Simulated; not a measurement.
# Ga2Ca2N2, r2SCAN: a self-consistent calculation at fixed positions

Program: an electronic-structure code (development build), plane waves with its own PAW datasets. The cell is strained, with displaced atoms. It was generated, and needn't be a real material.

## Input

Lengths are in Å, energies in eV and positions fractional. Keys for the starting density, mixing and convergence are left out.

```yaml
crystal:
  lattice:
    - [3.482447, 0.033753, -0.046008]
    - [0.033753, 3.434821, 0.035339]
    - [-0.097402, 0.074816, 7.437749]
  atoms:
    - { symbol: Ga, position: [0.979508, 0.49126, 0.107608] }
    - { symbol: Ga, position: [0.468755, 0.990743, 0.910684] }
    - { symbol: Ca, position: [0.997318, 0.447231, 0.637624] }
    - { symbol: Ca, position: [0.519252, 0.005898, 0.366531] }
    - { symbol: "N", position: [0.995852, 0.495718, 0.337765] }
    - { symbol: "N", position: [0.441789, 0.025262, 0.672269] }
kpoints:
  mp_grid: { grid: [5, 5, 3], shift: [0.0, 0.5, 0.0] }
magnetization:
  spin_polarized: false
scf:
  occupations: { method: methfessel_paxton, width: 0.0265 }
  lower_state_search: "off"
hamiltonian:
  pseudopotentials: { kind: paw }
  xc: r2scan
basis:
  ecutwfc: 500
```

## Result

- Free energy: -11997.5640 eV per cell, -1999.5940 eV per atom (its zero depends on the PAW datasets)
- Energy extrapolated to zero smearing: -11997.5641 eV per cell
- Valence electrons: 56
- k-points at the start of the run: 38
- Spin: not polarised

Electrons near each atom are the smooth valence density's integral over a sphere (radii in Å: Ga 1.40, Ca 1.40, N 1.02). The spheres may overlap, only waves up to 11 Å⁻¹ are summed, and the values aren't ionic charges.

| Atom | Electrons |
|---|---|
| Ga 1 | 12.63 |
| Ga 2 | 12.44 |
| Ca 3 | 8.88 |
| Ca 4 | 8.76 |
| N 5 | 5.08 |
| N 6 | 5.03 |

Long-wave Fourier components of the smooth valence density, as the integral over the cell of the density times exp(-iG·r), in electrons:

| h k l | d, Å | Re | Im |
|---|---|---|---|
| 0 0 1 | 7.435 | 3.20 | -0.81 |
| 0 0 2 | 3.717 | 0.83 | -0.50 |
| 1 0 0 | 3.481 | 0.43 | -1.10 |
| 0 1 0 | 3.434 | 0.27 | -2.98 |
| 1 0 -1 | 3.185 | -4.21 | 7.41 |
| 0 1 1 | 3.142 | 1.66 | 10.2 |
| 1 0 1 | 3.121 | 2.63 | -8.46 |
| 0 1 -1 | 3.093 | -0.58 | -6.61 |
| 1 0 -2 | 2.575 | -2.77 | 19.9 |
| 0 1 2 | 2.549 | -0.90 | 20.2 |
| 1 0 2 | 2.508 | -0.75 | -19.5 |
| 0 1 -2 | 2.497 | 4.19 | -18.6 |
| 0 0 3 | 2.478 | 9.72 | -0.14 |
| 1 1 0 | 2.469 | -30.6 | -5.15 |

This state isn't known to be the ground state.
